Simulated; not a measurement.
# CrP, PBE +U: a self-consistent calculation at fixed positions

Program: an electronic-structure code (development build), plane waves with its own PAW datasets. The cell is a known structure type with other elements put in, at an estimated volume. It was generated, and needn't be a real material.

## Input

Lengths are in Å, energies in eV and positions fractional. Keys for the starting density, mixing and convergence are left out.

```yaml
crystal:
  lattice:
    - [0.0, 2.48622045, 2.48622045]
    - [2.48622045, 0.0, 2.48622045]
    - [2.48622045, 2.48622045, 0.0]
  atoms:
    - { symbol: Cr, position: [0.0, 0.0, 0.0], spin: 3.0 }
    - { symbol: P, position: [0.5, 0.5, 0.5] }
kpoints:
  mp_grid: { grid: [6, 6, 6], shift: [0.0, 0.0, 0.0] }
magnetization:
  spin_polarized: true
scf:
  occupations: { method: fermi_dirac, width: 0.0254 }
hamiltonian:
  pseudopotentials: { kind: paw }
  xc: pbe
  hubbard:
    projectors: all-electron-ortho-atomic
    sites: [{ species: Cr, l: d, u_eff: 2.15 }]
basis:
  ecutwfc: 420
```

## Result

- Free energy: -4132.3873 eV per cell, -2066.1936 eV per atom (its zero depends on the PAW datasets)
- Energy extrapolated to zero smearing: -4132.3860 eV per cell
- Valence electrons: 19
- k-points at the start of the run: 16
- Spin: collinear
- Total spin moment of the cell: about 3.0 μB

Electrons near each atom are the smooth valence density's integral over a sphere (radii in Å: Cr 1.40, P 1.39). The spheres may overlap, only waves up to 11 Å⁻¹ are summed, and the values aren't ionic charges. The spin moments are the program's own, from other spheres that don't overlap.

| Atom | Electrons | Spin moment, μB |
|---|---|---|
| Cr 1 | 13.34 | 2.99 |
| P 2 | 4.75 | -0.25 |

Eigenvalues of the Hubbard occupation matrices (spin up; spin down):

- Cr 1 3d: 0.62 0.62 0.97 0.97 0.97; 0.08 0.08 0.08 0.28 0.28

Long-wave Fourier components of the smooth valence density, as the integral over the cell of the density times exp(-iG·r), in electrons:

| h k l | d, Å | Re | Im |
|---|---|---|---|
| 0 0 1 | 2.871 | 7.47 | 0.00 |
| 0 1 0 | 2.871 | 7.47 | 0.00 |
| 1 0 0 | 2.871 | 7.47 | 0.00 |
| 1 1 1 | 2.871 | 7.47 | 0.00 |
| 0 1 1 | 2.486 | 9.20 | 0.00 |
| 1 0 1 | 2.486 | 9.20 | 0.00 |
| 1 1 0 | 2.486 | 9.20 | 0.00 |
| 0 1 -1 | 1.758 | 5.73 | 0.00 |
| 1 0 -1 | 1.758 | 5.73 | 0.00 |
| 1 1 2 | 1.758 | 5.73 | 0.00 |
| 1 2 1 | 1.758 | 5.73 | 0.00 |
| 1 -1 0 | 1.758 | 5.73 | 0.00 |
| 2 1 1 | 1.758 | 5.73 | 0.00 |
| 0 1 2 | 1.499 | 4.72 | 0.00 |

This state isn't known to be the ground state.
